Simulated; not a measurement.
# Sc4BiSb, r2SCAN: a self-consistent calculation at fixed positions

Program: an electronic-structure code (development build), plane waves with its own PAW datasets. The cell is a crystal's, with a point defect. It was generated, and needn't be a real material.

## Input

Lengths are in Å, energies in eV and positions fractional. Keys for the starting density, mixing and convergence are left out.

```yaml
crystal:
  lattice:
    - [4.434887, -0.048569, 0.018196]
    - [-0.048569, 4.302376, 0.071238]
    - [0.033765, 0.13219, 7.782055]
  atoms:
    - { symbol: Sc, position: [0.806604, 0.2283, 0.000148] }
    - { symbol: Sc, position: [0.2883, 0.751871, 0.015835] }
    - { symbol: Sc, position: [0.262176, 0.161945, 0.311283] }
    - { symbol: Sc, position: [0.724602, 0.733858, 0.649405] }
    - { symbol: Bi, position: [0.244237, 0.198174, 0.726054] }
    - { symbol: Sb, position: [0.690322, 0.795168, 0.250066] }
kpoints:
  mp_grid: { grid: [4, 4, 3], shift: [0.5, 0.5, 0.5] }
magnetization:
  spin_polarized: false
scf:
  occupations: { method: fermi_dirac, width: 0.0181 }
  lower_state_search: "off"
hamiltonian:
  pseudopotentials: { kind: paw }
  xc: r2scan
basis:
  ecutwfc: 500
```

## Result

- Free energy: -27475.1185 eV per cell, -4579.1864 eV per atom (its zero depends on the PAW datasets)
- Energy extrapolated to zero smearing: -27475.1160 eV per cell
- Valence electrons: 74
- k-points at the start of the run: 24
- Spin: not polarised

Electrons near each atom are the smooth valence density's integral over a sphere (radii in Å: Sc 1.40, Bi 1.40, Sb 1.40). The spheres may overlap, only waves up to 11 Å⁻¹ are summed, and the values aren't ionic charges.

| Atom | Electrons |
|---|---|
| Sc 1 | 9.63 |
| Sc 2 | 9.71 |
| Sc 3 | 9.56 |
| Sc 4 | 9.33 |
| Bi 5 | 13.09 |
| Sb 6 | 13.48 |

Long-wave Fourier components of the smooth valence density, as its integral over the cell times exp(-iG·r), in electrons:

| h k l | d, Å | Re | Im |
|---|---|---|---|
| 0 0 1 | 7.779 | 8.30 | -2.60 |
| 1 0 0 | 4.434 | -4.89 | -0.67 |
| 0 1 0 | 4.300 | 11.4 | 1.94 |
| 0 0 2 | 3.889 | -12.9 | -6.49 |
| 1 0 1 | 3.867 | 7.75 | 3.75 |
| 1 0 -1 | 3.837 | -4.30 | -4.33 |
| 0 1 1 | 3.818 | 7.86 | -4.77 |
| 0 1 -1 | 3.711 | -8.39 | 3.56 |
| 1 -1 0 | 3.122 | 14.9 | 4.40 |
| 1 1 0 | 3.053 | -16.1 | -11.3 |
| 1 0 2 | 2.937 | 10.6 | 2.58 |
| 0 1 2 | 2.934 | 2.20 | 2.48 |
| 1 -1 -1 | 2.916 | -21.8 | 4.38 |
| 1 0 -2 | 2.911 | -2.02 | 0.84 |

This state isn't known to be the ground state.
